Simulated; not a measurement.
# PbP6Ir8, a composed functional: a self-consistent calculation at fixed positions

Program: an electronic-structure code (development build), plane waves with its own PAW datasets. The cell is a known structure type with other elements put in, at an estimated volume. It was generated, and needn't be a real material.

## Input

Lengths are in Å, energies in eV and positions fractional. Keys for the starting density, mixing and convergence are left out.

```yaml
crystal:
  lattice:
    - [0.0, 4.86863, 4.86863]
    - [4.86863, 0.0, 4.86863]
    - [4.86863, 4.86863, 0.0]
  atoms:
    - { symbol: Pb, position: [0.0, 0.0, 0.0] }
    - { symbol: P, position: [0.5, 0.0, 0.0] }
    - { symbol: P, position: [0.5, 0.0, 0.5] }
    - { symbol: P, position: [0.0, 0.5, 0.5] }
    - { symbol: P, position: [0.0, 0.5, 0.0] }
    - { symbol: P, position: [0.5, 0.5, 0.0] }
    - { symbol: P, position: [0.0, 0.0, 0.5] }
    - { symbol: Ir, position: [0.25, 0.25, 0.25] }
    - { symbol: Ir, position: [0.75, 0.75, 0.75] }
    - { symbol: Ir, position: [0.748, 0.252, 0.252] }
    - { symbol: Ir, position: [0.252, 0.748, 0.252] }
    - { symbol: Ir, position: [0.252, 0.748, 0.748] }
    - { symbol: Ir, position: [0.748, 0.252, 0.748] }
    - { symbol: Ir, position: [0.252, 0.252, 0.748] }
    - { symbol: Ir, position: [0.748, 0.748, 0.252] }
kpoints:
  mp_grid: { grid: [3, 3, 3], shift: [0.0, 0.0, 0.0] }
magnetization:
  spin_polarized: false
scf:
  occupations: { method: fermi_dirac }
  lower_state_search: "off"
hamiltonian:
  pseudopotentials: { kind: paw }
  xc: { exchange: r2scan, correlation: pbesol }
basis:
  ecutwfc: 500
```

## Result

- Free energy: -112194.8357 eV per cell, -7479.6557 eV per atom (its zero depends on the PAW datasets)
- Energy extrapolated to zero smearing: -112194.6793 eV per cell
- Valence electrons: 180
- k-points at the start of the run: 4
- Spin: not polarised

Electrons near each atom are the smooth valence density's integral over a sphere (radii in Å: Pb 1.40, P 1.39, Ir 1.40). The spheres may overlap, only waves up to 11 Å⁻¹ are summed, and the values aren't ionic charges.

| Atom | Electrons |
|---|---|
| Pb 1 | 12.99 |
| P 2 | 5.14 |
| P 3 | 5.14 |
| P 4 | 5.14 |
| P 5 | 5.14 |
| P 6 | 5.14 |
| P 7 | 5.14 |
| Ir 8 | 16.30 |
| Ir 9 | 16.30 |
| Ir 10 | 16.24 |
| Ir 11 | 16.24 |
| Ir 12 | 16.24 |
| Ir 13 | 16.24 |
| Ir 14 | 16.24 |
| Ir 15 | 16.24 |

Long-wave Fourier components of the smooth valence density, as its integral over the cell times exp(-iG·r), in electrons:

| h k l | d, Å | Re | Im |
|---|---|---|---|
| 0 1 0 | 5.622 | 10.3 | 0.00 |
| 1 0 0 | 5.622 | 10.3 | 0.00 |
| 1 1 1 | 5.622 | 10.3 | 0.00 |
| 0 0 1 | 5.622 | 10.3 | 0.00 |
| 0 1 1 | 4.869 | 4.04 | 0.00 |
| 1 0 1 | 4.869 | 4.04 | 0.00 |
| 1 1 0 | 4.869 | 4.04 | 0.00 |
| 1 -1 0 | 3.443 | 4.06 | 0.00 |
| 1 2 1 | 3.443 | 4.06 | 0.00 |
| 2 1 1 | 3.443 | 4.06 | 0.00 |
| 0 1 -1 | 3.443 | 4.06 | 0.00 |
| 1 0 -1 | 3.443 | 4.06 | 0.00 |
| 1 1 2 | 3.443 | 4.06 | 0.00 |
| 0 2 1 | 2.936 | 7.53 | 0.00 |

This state isn't known to be the ground state.
